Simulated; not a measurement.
# V2SmRu2, LDA: a self-consistent calculation at fixed positions

Program: an electronic-structure code (development build), plane waves with its own PAW datasets. The cell is a known structure type with other elements put in, then strained and with its atoms displaced. It was generated, and needn't be a real material.

## Input

Lengths are in Å, energies in eV and positions fractional. Keys for the starting density, mixing and convergence are left out.

```yaml
crystal:
  lattice:
    - [0.000633, 4.145876, 0.013395]
    - [4.212168, 0.000633, -0.012432]
    - [2.120849, 2.057687, -4.852647]
  atoms:
    - { symbol: V, position: [0.358651, 0.372105, 0.249291] }
    - { symbol: V, position: [0.617813, 0.62055, 0.749318] }
    - { symbol: Sm, position: [0.003887, 0.00024, 0.994534] }
    - { symbol: Ru, position: [0.754716, 0.248211, 0.500491] }
    - { symbol: Ru, position: [0.255188, 0.773646, 0.492101] }
kpoints:
  mp_grid: { grid: [5, 5, 4], shift: [0.5, 0.5, 0.5] }
magnetization:
  spin_polarized: false
scf:
  occupations: { method: fermi_dirac, width: 0.0503 }
  lower_state_search: "off"
hamiltonian:
  pseudopotentials: { kind: paw }
  xc: lda
basis:
  ecutwfc: 420
```

## Result

- Free energy: -25281.5334 eV per cell, -5056.3067 eV per atom (its zero depends on the PAW datasets)
- Energy extrapolated to zero smearing: -25281.3737 eV per cell
- Valence electrons: 74
- k-points at the start of the run: 50
- Spin: not polarised

Electrons near each atom are the smooth valence density's integral over a sphere (radii in Å: V 1.40, Sm 1.40, Ru 1.40). The spheres may overlap, only waves up to 11 Å⁻¹ are summed, and the values aren't ionic charges.

| Atom | Electrons |
|---|---|
| V 1 | 12.80 |
| V 2 | 12.73 |
| Sm 3 | 13.76 |
| Ru 4 | 15.43 |
| Ru 5 | 15.43 |

Long-wave Fourier components of the smooth valence density, as its integral over the cell times exp(-iG·r), in electrons:

| h k l | d, Å | Re | Im |
|---|---|---|---|
| 0 0 1 | 4.853 | -13.8 | -0.19 |
| 0 1 1 | 3.872 | -4.33 | 0.03 |
| 0 1 0 | 3.856 | -1.33 | -0.47 |
| 1 0 0 | 3.821 | -2.74 | -1.26 |
| 1 0 1 | 3.804 | -4.07 | -1.00 |
| 1 1 1 | 2.955 | 5.95 | 3.25 |
| 1 -1 0 | 2.954 | 5.99 | -0.07 |
| 0 1 2 | 2.573 | 18.2 | 0.81 |
| 1 0 -1 | 2.559 | 18.4 | 0.27 |
| 0 1 -1 | 2.558 | 15.9 | 0.08 |
| 1 0 2 | 2.543 | 18.0 | 1.15 |
| 1 -1 -1 | 2.533 | 22.7 | -0.20 |
| 1 1 0 | 2.525 | 22.7 | -1.82 |
| 1 1 2 | 2.524 | 23.5 | -0.53 |

This state isn't known to be the ground state.
